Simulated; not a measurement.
# Cr2Ho2O8, PBE: a self-consistent calculation at fixed positions

Program: an electronic-structure code (development build), plane waves with its own PAW datasets. The cell is strained, with displaced atoms. It was generated, and needn't be a real material.

## Input

Lengths are in Å, energies in eV and positions fractional. Keys for the starting density, mixing and convergence are left out.

```yaml
crystal:
  lattice:
    - [0.15126, 4.992416, 0.092451]
    - [5.086624, 0.15126, -0.024052]
    - [2.64603, 2.467714, -5.652692]
  atoms:
    - { symbol: Cr, position: [0.370965, 0.127229, 0.758906] }
    - { symbol: Cr, position: [0.608093, 0.858015, 0.248664] }
    - { symbol: Ho, position: [0.871846, 0.646102, 0.72578] }
    - { symbol: Ho, position: [0.130739, 0.388585, 0.249117] }
    - { symbol: O, position: [0.203433, 0.32961, 0.613609] }
    - { symbol: O, position: [0.852806, 0.190265, 0.103445] }
    - { symbol: O, position: [0.694104, 0.080699, 0.587983] }
    - { symbol: O, position: [0.575108, 0.712861, 0.088879] }
    - { symbol: O, position: [0.783557, 0.654347, 0.401783] }
    - { symbol: O, position: [0.166795, 0.803682, 0.912332] }
    - { symbol: O, position: [0.297085, 0.94105, 0.405646] }
    - { symbol: O, position: [0.454429, 0.288016, 0.925647] }
kpoints:
  mp_grid: { grid: [4, 4, 3], shift: [0.0, 0.0, 0.5] }
magnetization:
  spin_polarized: false
scf:
  occupations: { method: fermi_dirac }
  lower_state_search: "off"
hamiltonian:
  pseudopotentials: { kind: paw }
  xc: pbe
basis:
  ecutwfc: 420
```

## Result

- Free energy: -33937.3089 eV per cell, -2828.1091 eV per atom (its zero depends on the PAW datasets)
- Energy extrapolated to zero smearing: -33936.5776 eV per cell
- Valence electrons: 118
- k-points at the start of the run: 26
- Spin: not polarised

Electrons near each atom are the smooth valence density's integral over a sphere (radii in Å: Cr 1.40, Ho 1.40, O 0.95). The spheres may overlap, only waves up to 11 Å⁻¹ are summed, and the values aren't ionic charges.

| Atom | Electrons |
|---|---|
| Cr 1 | 16.56 |
| Cr 2 | 16.65 |
| Ho 3 | 18.92 |
| Ho 4 | 18.94 |
| O 5 | 5.88 |
| O 6 | 5.61 |
| O 7 | 5.74 |
| O 8 | 5.82 |
| O 9 | 5.83 |
| O 10 | 5.71 |
| O 11 | 5.75 |
| O 12 | 5.65 |

Long-wave Fourier components of the smooth valence density, as its integral over the cell times exp(-iG·r), in electrons:

| h k l | d, Å | Re | Im |
|---|---|---|---|
| 0 0 1 | 5.684 | -1.00 | -0.91 |
| 0 1 1 | 4.657 | -0.55 | 1.21 |
| 1 0 0 | 4.628 | 1.80 | -0.67 |
| 0 1 0 | 4.618 | -2.72 | 2.28 |
| 1 0 1 | 4.503 | -6.27 | -1.62 |
| 1 1 1 | 3.669 | -0.29 | 0.31 |
| 1 -1 0 | 3.455 | 1.82 | -0.63 |
| 1 1 0 | 3.110 | -46.1 | 0.08 |
| 1 0 -1 | 3.072 | -3.68 | -2.94 |
| 1 1 2 | 3.056 | 47.7 | 3.65 |
| 0 1 2 | 3.054 | 1.20 | 1.38 |
| 0 1 -1 | 3.021 | -1.36 | -3.99 |
| 1 -1 -1 | 2.997 | -45.1 | -0.52 |
| 1 0 2 | 2.963 | 4.67 | -2.32 |

This state isn't known to be the ground state.
